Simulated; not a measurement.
# H2K6, a composed functional: a self-consistent calculation at fixed positions

Program: an electronic-structure code (development build), plane waves with its own PAW datasets. The cell is a known structure type with other elements put in, then strained and with its atoms displaced. It was generated, and needn't be a real material.

## Input

Lengths are in Å, energies in eV and positions fractional. Keys for the starting density, mixing and convergence are left out.

```yaml
crystal:
  lattice:
    - [2.974191, 5.113263, -0.047584]
    - [-2.959614, 5.104847, -0.051367]
    - [0.006696, -0.1011, 10.446431]
  atoms:
    - { symbol: H, position: [0.344601, 0.33097, 0.261259] }
    - { symbol: H, position: [0.66156, 0.660174, 0.746956] }
    - { symbol: K, position: [0.000291, 0.021661, 0.256747] }
    - { symbol: K, position: [0.996706, 0.987819, 0.729191] }
    - { symbol: K, position: [0.328903, 0.316394, 0.58256] }
    - { symbol: K, position: [0.645787, 0.671557, 0.070385] }
    - { symbol: K, position: [0.301729, 0.380983, 0.893946] }
    - { symbol: K, position: [0.659333, 0.670204, 0.428078] }
kpoints:
  mp_grid: { grid: [2, 2, 1], shift: [0, 0, 0] }
magnetization:
  spin_polarized: false
scf:
  occupations: { method: gaussian, width: 0.0383 }
hamiltonian:
  pseudopotentials: { kind: paw }
  xc:
    exchange: pbe
    correlation: pbe
    exx: [{ coeff: 0.289, omega: 0.752 }, { coeff: 0.068 }]
basis:
  ecutwfc: 420
```

## Result

The hybrid ran on the mesh above. Its free energy and density were then corrected to a 4×4×2 mesh, by adding the change that a PBE run showed between the two meshes.

- Free energy: -9261.1282 eV per cell, -1157.6410 eV per atom (its zero depends on the PAW datasets)
- Valence electrons: 56
- k-points at the start of the run: 4
- Spin: not polarised

Electrons near each atom are the smooth valence density's integral over a sphere (radii in Å: H 0.66, K 1.40). The spheres may overlap, only waves up to 11 Å⁻¹ are summed, and the values aren't ionic charges.

| Atom | Electrons |
|---|---|
| H 1 | 0.53 |
| H 2 | 0.53 |
| K 3 | 7.82 |
| K 4 | 7.83 |
| K 5 | 7.84 |
| K 6 | 7.82 |
| K 7 | 7.83 |
| K 8 | 7.83 |

Long-wave Fourier components of the smooth valence density, as its integral over the cell times exp(-iG·r), in electrons:

| h k l | d, Å | Re | Im |
|---|---|---|---|
| 0 0 1 | 10.445 | -2.20 | 2.02 |
| 0 0 2 | 5.223 | -1.65 | -0.24 |
| 1 0 0 | 5.138 | -0.57 | -1.18 |
| 0 1 0 | 5.125 | -1.61 | 0.69 |
| 1 1 0 | 5.108 | -0.24 | -0.88 |
| 1 0 -1 | 4.626 | -9.96 | -0.52 |
| 1 1 -1 | 4.624 | 11.7 | 1.01 |
| 0 1 -1 | 4.621 | -10.1 | 3.44 |
| 1 0 1 | 4.594 | 8.97 | 0.29 |
| 0 1 1 | 4.581 | 4.98 | 0.13 |
| 1 1 1 | 4.554 | -10.3 | -1.25 |
| 1 1 -2 | 3.688 | -14.9 | -2.05 |
| 1 0 -2 | 3.678 | -17.3 | 2.16 |
| 0 1 -2 | 3.678 | -15.6 | 6.43 |

This state isn't known to be the ground state.
